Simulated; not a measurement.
# NbBiF3, r2SCANh: a self-consistent calculation at fixed positions

Program: an electronic-structure code (development build), plane waves with its own PAW datasets. The cell is a known structure type with other elements put in, at an estimated volume. It was generated, and needn't be a real material.

## Input

Lengths are in Å, energies in eV and positions fractional. Keys for the starting density, mixing and convergence are left out.

```yaml
crystal:
  lattice:
    - [3.965828, 0.0, 0.0]
    - [0.0, 3.965828, 0.0]
    - [0.0, 0.0, 3.965828]
  atoms:
    - { symbol: Nb, position: [0.0, 0.0, 0.0] }
    - { symbol: Bi, position: [0.5, 0.5, 0.5] }
    - { symbol: F, position: [0.5, 0.5, 0.0] }
    - { symbol: F, position: [0.0, 0.5, 0.5] }
    - { symbol: F, position: [0.5, 0.0, 0.5] }
kpoints:
  mp_grid: { grid: [3, 3, 3], shift: [0, 0, 0] }
magnetization:
  spin_polarized: false
scf:
  occupations: { method: fermi_dirac }
hamiltonian:
  pseudopotentials: { kind: paw }
  xc: r2scanh
basis:
  ecutwfc: 500
```

## Result

The hybrid ran on the mesh above. Its free energy and density were then corrected to a 5×5×5 mesh, by adding the change that an r2SCAN run showed between the two meshes.

- Free energy: -19388.5695 eV per cell, -3877.7139 eV per atom (its zero depends on the PAW datasets)
- Valence electrons: 49
- k-points at the start of the run: 4
- Spin: not polarised

Electrons near each atom are the smooth valence density's integral over a sphere (radii in Å: Nb 1.40, Bi 1.40, F 0.96). The spheres may overlap, only waves up to 11 Å⁻¹ are summed, and the values aren't ionic charges.

| Atom | Electrons |
|---|---|
| Nb 1 | 11.25 |
| Bi 2 | 13.80 |
| F 3 | 6.94 |
| F 4 | 6.94 |
| F 5 | 6.94 |

Long-wave Fourier components of the smooth valence density, as its integral over the cell times exp(-iG·r), in electrons:

| h k l | d, Å | Re | Im |
|---|---|---|---|
| 0 0 1 | 3.966 | -7.20 | 0.00 |
| 0 1 0 | 3.966 | -7.20 | 0.00 |
| 1 0 0 | 3.966 | -7.20 | 0.00 |
| 0 1 1 | 2.804 | 8.42 | 0.00 |
| 0 1 -1 | 2.804 | 8.42 | 0.00 |
| 1 0 1 | 2.804 | 8.42 | 0.00 |
| 1 0 -1 | 2.804 | 8.42 | 0.00 |
| 1 1 0 | 2.804 | 8.42 | 0.00 |
| 1 -1 0 | 2.804 | 8.42 | 0.00 |
| 1 1 1 | 2.290 | 12.7 | 0.00 |
| 1 1 -1 | 2.290 | 12.7 | 0.00 |
| 1 -1 1 | 2.290 | 12.7 | 0.00 |
| 1 -1 -1 | 2.290 | 12.7 | 0.00 |
| 0 0 2 | 1.983 | 20.6 | 0.00 |

This state isn't known to be the ground state.
